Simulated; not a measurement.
# Al2LaGeTe4, a composed functional: a self-consistent calculation at fixed positions

Program: an electronic-structure code (development build), plane waves with its own PAW datasets. The cell is a known structure type with other elements put in, at an estimated volume. It was generated, and needn't be a real material.

## Input

Lengths are in Å, energies in eV and positions fractional. Keys for the starting density, mixing and convergence are left out.

```yaml
crystal:
  lattice:
    - [-4.098588, 4.098588, 3.397841]
    - [4.098588, -4.098588, 3.397841]
    - [4.098588, 4.098588, -3.397841]
  atoms:
    - { symbol: Al, position: [0.5, 0.0, 0.5] }
    - { symbol: Al, position: [0.0, 0.5, 0.5] }
    - { symbol: La, position: [0.5, 0.5, 0.0] }
    - { symbol: Ge, position: [0.0, 0.0, 0.0] }
    - { symbol: Te, position: [0.40448, 0.40448, 0.34576] }
    - { symbol: Te, position: [0.59552, 0.94128, 0.0] }
    - { symbol: Te, position: [0.05872, 0.05872, 0.65424] }
    - { symbol: Te, position: [0.94128, 0.59552, 0.0] }
kpoints:
  mp_grid: { grid: [4, 4, 3], shift: [0.5, 0.5, 0.5] }
magnetization:
  spin_polarized: false
scf:
  occupations: { method: gaussian, width: 0.0184 }
  lower_state_search: "off"
hamiltonian:
  pseudopotentials: { kind: paw }
  xc: { exchange: r2scan, correlation: pbe }
basis:
  ecutwfc: 500
```

## Result

- Free energy: -39623.2423 eV per cell, -4952.9053 eV per atom (its zero depends on the PAW datasets)
- Energy extrapolated to zero smearing: -39623.2416 eV per cell
- Valence electrons: 95
- k-points at the start of the run: 16
- Spin: not polarised

Electrons near each atom are the smooth valence density's integral over a sphere (radii in Å: Al 1.40, La 1.40, Ge 1.40, Te 1.40). The spheres may overlap, only waves up to 11 Å⁻¹ are summed, and the values aren't ionic charges.

| Atom | Electrons |
|---|---|
| Al 1 | 1.57 |
| Al 2 | 1.57 |
| La 3 | 8.64 |
| Ge 4 | 13.15 |
| Te 5 | 14.29 |
| Te 6 | 14.30 |
| Te 7 | 14.29 |
| Te 8 | 14.30 |

Long-wave Fourier components of the smooth valence density, as its integral over the cell times exp(-iG·r), in electrons:

| h k l | d, Å | Re | Im |
|---|---|---|---|
| 0 0 1 | 5.796 | 28.5 | 0.00 |
| 1 -1 0 | 5.796 | 28.5 | 0.00 |
| 0 1 0 | 5.232 | 7.28 | 0.00 |
| 0 1 -1 | 5.232 | 7.28 | 0.00 |
| 1 0 0 | 5.232 | 7.28 | 0.00 |
| 1 0 -1 | 5.232 | 7.28 | 0.00 |
| 1 -1 -1 | 4.099 | -6.97 | 0.00 |
| 1 -1 1 | 4.099 | -6.97 | 0.00 |
| 1 1 -1 | 3.398 | -24.2 | 0.00 |
| 0 1 1 | 3.226 | 4.25 | 29.1 |
| 1 -2 0 | 3.226 | 4.25 | 29.1 |
| 2 -1 -1 | 3.226 | 4.25 | -29.1 |
| 0 1 -2 | 3.226 | 4.25 | 29.1 |
| 1 0 1 | 3.226 | 4.25 | 29.1 |

This state isn't known to be the ground state.
